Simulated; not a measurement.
# F6KTl2Mo, PBEsol with spin-orbit coupling: a self-consistent calculation at fixed positions

Program: an electronic-structure code (development build), plane waves with its own PAW datasets. The cell matches entry 1527541 of the Crystallography Open Database, at 1.024 times its volume per atom.

## Input

Lengths are in Å, energies in eV and positions fractional. Keys for the starting density, mixing and convergence are left out.

```yaml
crystal:
  lattice:
    - [0.0, 4.523759, 4.523759]
    - [4.523759, 0.0, 4.523759]
    - [4.523759, 4.523759, 0.0]
  atoms:
    - { symbol: F, position: [0.773, 0.227, 0.227] }
    - { symbol: F, position: [0.227, 0.773, 0.227] }
    - { symbol: F, position: [0.227, 0.773, 0.773] }
    - { symbol: F, position: [0.773, 0.227, 0.773] }
    - { symbol: F, position: [0.227, 0.227, 0.773] }
    - { symbol: F, position: [0.773, 0.773, 0.227] }
    - { symbol: K, position: [0.5, 0.5, 0.5] }
    - { symbol: Tl, position: [0.25, 0.25, 0.25] }
    - { symbol: Tl, position: [0.75, 0.75, 0.75] }
    - { symbol: Mo, position: [0.0, 0.0, 0.0] }
kpoints:
  mp_grid: { grid: [4, 4, 4], shift: [0.0, 0.0, 0.0] }
magnetization:
  noncollinear: true
  spin_orbit: true
scf:
  occupations: { method: cold, width: 0.2133 }
hamiltonian:
  pseudopotentials: { kind: paw_fr }
  xc: pbesol
basis:
  ecutwfc: 420
```

## Result

- Free energy: -33881.5214 eV per cell, -3388.1521 eV per atom (its zero depends on the PAW datasets)
- Energy extrapolated to zero smearing: -33881.4630 eV per cell
- Valence electrons: 91
- k-points at the start of the run: 8
- Spin: spinor wavefunctions, with every site's spin moment under 0.01 μB

Electrons near each atom are the smooth valence density's integral over a sphere (radii in Å: F 0.96, K 1.40, Tl 1.40, Mo 1.40). The spheres may overlap, only waves up to 11 Å⁻¹ are summed, and the values aren't ionic charges.

| Atom | Electrons |
|---|---|
| F 1 | 6.67 |
| F 2 | 6.67 |
| F 3 | 6.67 |
| F 4 | 6.67 |
| F 5 | 6.67 |
| F 6 | 6.67 |
| K 7 | 7.95 |
| Tl 8 | 11.07 |
| Tl 9 | 11.07 |
| Mo 10 | 12.77 |

Long-wave Fourier components of the smooth valence density, as its integral over the cell times exp(-iG·r), in electrons:

| h k l | d, Å | Re | Im |
|---|---|---|---|
| 0 1 0 | 5.224 | 9.51 | 0.00 |
| 1 0 0 | 5.224 | 9.51 | 0.00 |
| 1 1 1 | 5.224 | 9.51 | 0.00 |
| 0 0 1 | 5.224 | 9.51 | 0.00 |
| 0 1 1 | 4.524 | 11.3 | 0.00 |
| 1 0 1 | 4.524 | 11.3 | 0.00 |
| 1 1 0 | 4.524 | 11.3 | 0.00 |
| 1 1 2 | 3.199 | 17.7 | 0.00 |
| 1 2 1 | 3.199 | 17.7 | 0.00 |
| 1 -1 0 | 3.199 | 17.7 | 0.00 |
| 2 1 1 | 3.199 | 17.7 | 0.00 |
| 0 1 -1 | 3.199 | 17.7 | 0.00 |
| 1 0 -1 | 3.199 | 17.7 | 0.00 |
| 0 1 2 | 2.728 | 0.90 | 0.00 |

A later search on this cell and these settings reached a state 114 meV per atom lower, so the state above isn't the ground state.
